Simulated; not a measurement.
# La2O2I2, PBE: a self-consistent calculation at fixed positions

Program: an electronic-structure code (development build), plane waves with its own PAW datasets. The cell is a known structure type with other elements put in, at an estimated volume, with no exact symmetry. It was generated, and needn't be a real material.

## Input

Lengths are in Å, energies in eV and positions fractional. Keys for the starting density, mixing and convergence are left out.

```yaml
crystal:
  lattice:
    - [4.02210074, 0.00449785, 0.00161797]
    - [0.00449785, 4.0344886, 0.01207745]
    - [0.00372285, 0.02778441, 9.33139789]
  atoms:
    - { symbol: La, position: [0.993235, 0.468078, 0.094287] }
    - { symbol: La, position: [0.484749, 0.014502, 0.87535] }
    - { symbol: O, position: [0.018616, 0.991743, 0.001059] }
    - { symbol: O, position: [0.480923, 0.485551, 0.007007] }
    - { symbol: I, position: [0.950287, 0.499247, 0.672997] }
    - { symbol: I, position: [0.52325, 0.996794, 0.304603] }
kpoints:
  mp_grid: { grid: [5, 5, 2], shift: [0.0, 0.0, 0.0] }
magnetization:
  spin_polarized: false
scf:
  occupations: { method: gaussian, width: 0.0479 }
  lower_state_search: "off"
hamiltonian:
  pseudopotentials: { kind: paw }
  xc: pbe
basis:
  ecutwfc: 420
```

## Result

- Free energy: -28670.8820 eV per cell, -4778.4803 eV per atom (its zero depends on the PAW datasets)
- Energy extrapolated to zero smearing: -28670.8820 eV per cell
- Valence electrons: 68
- k-points at the start of the run: 26
- Spin: not polarised

Electrons near each atom are the smooth valence density's integral over a sphere (radii in Å: La 1.40, O 0.95, I 1.40). The spheres may overlap, only waves up to 11 Å⁻¹ are summed, and the values aren't ionic charges.

| Atom | Electrons |
|---|---|
| La 1 | 8.67 |
| La 2 | 8.39 |
| O 3 | 5.84 |
| O 4 | 5.83 |
| I 5 | 15.15 |
| I 6 | 15.17 |

Long-wave Fourier components of the smooth valence density, as the integral over the cell of the density times exp(-iG·r), in electrons:

| h k l | d, Å | Re | Im |
|---|---|---|---|
| 0 0 1 | 9.331 | 13.8 | 0.10 |
| 0 0 2 | 4.666 | -4.56 | -2.57 |
| 0 1 0 | 4.034 | 0.08 | -1.78 |
| 1 0 0 | 4.022 | -0.42 | 4.13 |
| 0 1 1 | 3.711 | 0.88 | -16.3 |
| 0 1 -1 | 3.695 | 0.90 | 13.2 |
| 1 0 1 | 3.695 | -1.69 | 10.8 |
| 1 0 -1 | 3.692 | 0.59 | -18.1 |
| 0 0 3 | 3.110 | 24.6 | 2.20 |
| 0 1 2 | 3.061 | -4.24 | 22.7 |
| 1 0 2 | 3.048 | 6.06 | -26.2 |
| 1 0 -2 | 3.045 | 1.72 | 18.1 |
| 0 1 -2 | 3.043 | -3.00 | -23.9 |
| 1 1 0 | 2.852 | -17.3 | -2.08 |

This state isn't known to be the ground state.
